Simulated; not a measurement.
# Hf4Si4Pd4, PBE: a self-consistent calculation at fixed positions

Program: an electronic-structure code (development build), plane waves with its own PAW datasets. The cell is strained, with displaced atoms. It was generated, and needn't be a real material.

## Input

Lengths are in Å, energies in eV and positions fractional. Keys for the starting density, mixing and convergence are left out.

```yaml
crystal:
  lattice:
    - [6.680169, 0.089809, 0.128925]
    - [0.052956, 3.762526, -0.005819]
    - [0.148451, -0.011363, 8.006766]
  atoms:
    - { symbol: Hf, position: [0.035343, 0.241461, 0.188657] }
    - { symbol: Hf, position: [0.486894, 0.740275, 0.67477] }
    - { symbol: Hf, position: [0.541853, 0.283219, 0.32956] }
    - { symbol: Hf, position: [0.972416, 0.786807, 0.822799] }
    - { symbol: Si, position: [0.779352, 0.2348, 0.62341] }
    - { symbol: Si, position: [0.742337, 0.734395, 0.12725] }
    - { symbol: Si, position: [0.262665, 0.208675, 0.864934] }
    - { symbol: Si, position: [0.244857, 0.723624, 0.356302] }
    - { symbol: Pd, position: [0.153505, 0.22185, 0.554795] }
    - { symbol: Pd, position: [0.369878, 0.716769, 0.064506] }
    - { symbol: Pd, position: [0.622883, 0.242131, 0.938895] }
    - { symbol: Pd, position: [0.882061, 0.726292, 0.450636] }
kpoints:
  mp_grid: { grid: [3, 5, 3], shift: [0.0, 0.0, 0.5] }
magnetization:
  spin_polarized: false
scf:
  occupations: { method: fermi_dirac }
  lower_state_search: "off"
hamiltonian:
  pseudopotentials: { kind: paw }
  xc: pbe
basis:
  ecutwfc: 420
```

## Result

- Free energy: -93329.9462 eV per cell, -7777.4955 eV per atom (its zero depends on the PAW datasets)
- Energy extrapolated to zero smearing: -93329.8951 eV per cell
- Valence electrons: 192
- k-points at the start of the run: 23
- Spin: not polarised

Electrons near each atom are the smooth valence density's integral over a sphere (radii in Å: Hf 1.40, Si 1.40, Pd 1.40). The spheres may overlap, only waves up to 11 Å⁻¹ are summed, and the values aren't ionic charges.

| Atom | Electrons |
|---|---|
| Hf 1 | 23.93 |
| Hf 2 | 23.91 |
| Hf 3 | 23.97 |
| Hf 4 | 23.94 |
| Si 5 | 3.80 |
| Si 6 | 3.62 |
| Si 7 | 3.67 |
| Si 8 | 3.82 |
| Pd 9 | 17.52 |
| Pd 10 | 17.53 |
| Pd 11 | 17.50 |
| Pd 12 | 17.59 |

Long-wave Fourier components of the smooth valence density, as the integral over the cell of the density times exp(-iG·r), in electrons:

| h k l | d, Å | Re | Im |
|---|---|---|---|
| 0 0 1 | 8.002 | -3.56 | -0.38 |
| 1 0 0 | 6.675 | -1.30 | 0.10 |
| 1 0 1 | 5.224 | -3.62 | -2.17 |
| 1 0 -1 | 5.033 | 1.06 | 1.03 |
| 0 0 2 | 4.001 | -8.78 | 1.31 |
| 0 1 0 | 3.761 | -1.32 | -0.30 |
| 1 0 2 | 3.491 | -32.6 | 1.05 |
| 0 1 -1 | 3.409 | 47.0 | -7.76 |
| 0 1 1 | 3.399 | -41.5 | 9.72 |
| 1 0 -2 | 3.376 | 26.3 | -3.66 |
| 2 0 0 | 3.337 | 59.1 | -6.72 |
| 1 1 0 | 3.316 | 9.48 | 0.06 |
| 1 -1 0 | 3.239 | 12.8 | -2.59 |
| 2 0 1 | 3.123 | -6.32 | 2.68 |

This state isn't known to be the ground state.
